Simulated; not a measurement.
# Co2C2O6, r2SCAN: a self-consistent calculation at fixed positions

Program: an electronic-structure code (development build), plane waves with its own PAW datasets. The cell matches entry 1548825 of the Crystallography Open Database, at 1.045 times its volume per atom.

## Input

Lengths are in Å, energies in eV and positions fractional. Keys for the starting density, mixing and convergence are left out.

```yaml
crystal:
  lattice:
    - [2.36567899, 1.36582972, 5.06209023]
    - [-2.36567899, 1.36582972, 5.06209023]
    - [0.0, -2.73164929, 5.06209023]
  atoms:
    - { symbol: Co, position: [0.0, 0.0, 0.0] }
    - { symbol: Co, position: [0.5, 0.5, 0.5] }
    - { symbol: C, position: [0.25, 0.25, 0.25] }
    - { symbol: C, position: [0.75, 0.75, 0.75] }
    - { symbol: O, position: [0.5266, 0.9734, 0.25] }
    - { symbol: O, position: [0.25, 0.5266, 0.9734] }
    - { symbol: O, position: [0.9734, 0.25, 0.5266] }
    - { symbol: O, position: [0.4734, 0.0266, 0.75] }
    - { symbol: O, position: [0.75, 0.4734, 0.0266] }
    - { symbol: O, position: [0.0266, 0.75, 0.4734] }
kpoints:
  mp_grid: { grid: [5, 5, 5], shift: [0.0, 0.0, 0.0] }
magnetization:
  spin_polarized: false
scf:
  occupations: { method: fermi_dirac }
  lower_state_search: "off"
hamiltonian:
  pseudopotentials: { kind: paw }
  xc: r2scan
basis:
  ecutwfc: 500
```

## Result

- Free energy: -14172.6835 eV per cell, -1417.2684 eV per atom (its zero depends on the PAW datasets)
- Energy extrapolated to zero smearing: -14172.5380 eV per cell
- Valence electrons: 78
- k-points at the start of the run: 19
- Spin: not polarised

Electrons near each atom are the smooth valence density's integral over a sphere (radii in Å: Co 1.39, C 1.06, O 0.95). The spheres may overlap, only waves up to 11 Å⁻¹ are summed, and the values aren't ionic charges.

| Atom | Electrons |
|---|---|
| Co 1 | 16.35 |
| Co 2 | 16.35 |
| C 3 | 5.67 |
| C 4 | 5.67 |
| O 5 | 5.92 |
| O 6 | 5.92 |
| O 7 | 5.92 |
| O 8 | 5.92 |
| O 9 | 5.92 |
| O 10 | 5.92 |

Long-wave Fourier components of the smooth valence density, as its integral over the cell times exp(-iG·r), in electrons:

| h k l | d, Å | Re | Im |
|---|---|---|---|
| 0 1 1 | 3.606 | 15.8 | 0.00 |
| 1 1 0 | 3.606 | 15.8 | 0.00 |
| 1 0 1 | 3.606 | 15.8 | 0.00 |
| 1 2 1 | 2.785 | 33.2 | 0.00 |
| 1 1 2 | 2.785 | 33.2 | 0.00 |
| 2 1 1 | 2.785 | 33.2 | 0.00 |
| 2 2 2 | 2.531 | -3.92 | 0.00 |
| 0 1 -1 | 2.366 | 15.2 | 0.00 |
| 1 0 -1 | 2.366 | 15.2 | 0.00 |
| 1 -1 0 | 2.366 | 15.2 | 0.00 |
| 1 2 0 | 2.143 | -15.2 | 0.00 |
| 0 1 2 | 2.143 | -15.2 | 0.00 |
| 0 2 1 | 2.143 | 15.2 | 0.00 |
| 1 0 2 | 2.143 | 15.2 | 0.00 |

This state isn't known to be the ground state.
